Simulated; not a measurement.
# LuAu2Si2, a composed functional: a self-consistent calculation at fixed positions

Program: an electronic-structure code (development build), plane waves with its own PAW datasets. The cell is a known structure type with other elements put in, then strained and with its atoms displaced. It was generated, and needn't be a real material.

## Input

Lengths are in Å, energies in eV and positions fractional. Keys for the starting density, mixing and convergence are left out.

```yaml
crystal:
  lattice:
    - [0.000982, 4.250627, -0.000192]
    - [4.249328, 0.000982, -0.001472]
    - [2.126938, 2.126038, -5.153139]
  atoms:
    - { symbol: Lu, position: [0.051258, 0.026586, 0.979042] }
    - { symbol: Au, position: [0.773221, 0.223508, 0.484449] }
    - { symbol: Au, position: [0.281136, 0.769105, 0.465628] }
    - { symbol: Si, position: [0.401113, 0.389483, 0.234833] }
    - { symbol: Si, position: [0.685318, 0.559209, 0.746599] }
kpoints:
  mp_grid: { grid: [5, 5, 4], shift: [0.0, 0.0, 0.5] }
magnetization:
  spin_polarized: false
scf:
  occupations: { method: gaussian, width: 0.1746 }
  lower_state_search: "off"
hamiltonian:
  pseudopotentials: { kind: paw }
  xc: { exchange: { b88: 0.54, rpbe: 0.46 }, correlation: pbe }
basis:
  ecutwfc: 420
```

## Result

- Free energy: -42392.1904 eV per cell, -8478.4381 eV per atom (its zero depends on the PAW datasets)
- Energy extrapolated to zero smearing: -42392.1844 eV per cell
- Valence electrons: 71
- k-points at the start of the run: 50
- Spin: not polarised

Electrons near each atom are the smooth valence density's integral over a sphere (radii in Å: Lu 1.40, Au 1.40, Si 1.40). The spheres may overlap, only waves up to 11 Å⁻¹ are summed, and the values aren't ionic charges.

| Atom | Electrons |
|---|---|
| Lu 1 | 22.73 |
| Au 2 | 18.12 |
| Au 3 | 18.13 |
| Si 4 | 3.67 |
| Si 5 | 3.56 |

Long-wave Fourier components of the smooth valence density, as its integral over the cell times exp(-iG·r), in electrons:

| h k l | d, Å | Re | Im |
|---|---|---|---|
| 0 0 1 | 5.152 | -9.93 | -2.14 |
| 1 0 1 | 3.930 | 15.2 | -3.05 |
| 0 1 1 | 3.929 | 15.2 | -1.61 |
| 1 0 0 | 3.929 | 15.5 | -5.42 |
| 0 1 0 | 3.928 | 20.0 | -3.72 |
| 1 1 1 | 3.006 | -5.20 | -6.35 |
| 1 -1 0 | 3.005 | -4.17 | 1.00 |
| 0 1 2 | 2.672 | 17.4 | 1.99 |
| 1 0 2 | 2.672 | 18.6 | -0.77 |
| 1 0 -1 | 2.671 | 17.0 | -7.87 |
| 0 1 -1 | 2.670 | 11.7 | -4.07 |
| 1 1 2 | 2.597 | 35.0 | -0.15 |
| 1 -1 -1 | 2.596 | 33.6 | -11.1 |
| 1 1 0 | 2.596 | 33.7 | -10.3 |

This state isn't known to be the ground state.
